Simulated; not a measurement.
# O6Bi2Ag2, revPBE: a self-consistent calculation at fixed positions

Program: an electronic-structure code (development build), plane waves with its own PAW datasets. The cell is a known structure type with other elements put in, at an estimated volume, with no exact symmetry. It was generated, and needn't be a real material.

## Input

Lengths are in Å, energies in eV and positions fractional. Keys for the starting density, mixing and convergence are left out.

```yaml
crystal:
  lattice:
    - [5.75522298, 0.00167322, -0.00439585]
    - [-2.87616214, 4.99533423, 0.00464638]
    - [-0.00515247, -3.32808409, 5.48592232]
  atoms:
    - { symbol: O, position: [0.571945, 0.501533, 0.781434] }
    - { symbol: O, position: [0.250714, 0.858254, 0.808791] }
    - { symbol: O, position: [0.964541, 0.27137, 0.789696] }
    - { symbol: O, position: [0.513194, 0.522808, 0.210882] }
    - { symbol: O, position: [0.744204, 0.221652, 0.282449] }
    - { symbol: O, position: [0.061747, 0.800619, 0.224718] }
    - { symbol: Bi, position: [0.374012, 0.701505, 0.017444] }
    - { symbol: Bi, position: [0.660211, 0.328352, 0.967915] }
    - { symbol: Ag, position: [0.135886, 0.261746, 0.376058] }
    - { symbol: Ag, position: [0.887566, 0.732491, 0.634583] }
kpoints:
  mp_grid: { grid: [4, 4, 4], shift: [0.0, 0.5, 0.0] }
magnetization:
  spin_polarized: false
scf:
  occupations: { method: fermi_dirac, width: 0.0118 }
  lower_state_search: "off"
hamiltonian:
  pseudopotentials: { kind: paw }
  xc: revpbe
basis:
  ecutwfc: 420
```

## Result

- Free energy: -43409.0927 eV per cell, -4340.9093 eV per atom (its zero depends on the PAW datasets)
- Energy extrapolated to zero smearing: -43409.0918 eV per cell
- Valence electrons: 104
- k-points at the start of the run: 32
- Spin: not polarised

Electrons near each atom are the smooth valence density's integral over a sphere (radii in Å: O 0.95, Bi 1.40, Ag 1.40). The spheres may overlap, only waves up to 11 Å⁻¹ are summed, and the values aren't ionic charges.

| Atom | Electrons |
|---|---|
| O 1 | 5.67 |
| O 2 | 5.63 |
| O 3 | 5.57 |
| O 4 | 5.66 |
| O 5 | 5.49 |
| O 6 | 5.53 |
| Bi 7 | 12.80 |
| Bi 8 | 13.08 |
| Ag 9 | 17.88 |
| Ag 10 | 18.03 |

Long-wave Fourier components of the smooth valence density, as its integral over the cell times exp(-iG·r), in electrons:

| h k l | d, Å | Re | Im |
|---|---|---|---|
| 0 0 1 | 5.487 | 6.10 | 1.41 |
| 0 1 -1 | 4.779 | 10.3 | 5.48 |
| 1 -1 0 | 4.774 | 7.94 | -6.65 |
| 1 0 0 | 4.773 | 8.75 | 1.75 |
| 0 1 0 | 4.273 | -16.0 | 0.15 |
| 1 0 -1 | 4.268 | -14.7 | -1.69 |
| 1 -1 1 | 4.261 | -5.65 | -2.61 |
| 1 -1 -1 | 3.177 | -31.8 | 1.50 |
| 0 1 -2 | 3.175 | -35.0 | -1.42 |
| 1 0 1 | 3.173 | -33.8 | 2.12 |
| 1 1 -1 | 2.884 | 29.6 | -2.89 |
| 1 -2 1 | 2.882 | 27.2 | -2.83 |
| 2 -1 0 | 2.878 | 24.1 | -3.41 |
| 0 1 1 | 2.751 | -18.5 | 1.99 |

This state isn't known to be the ground state.
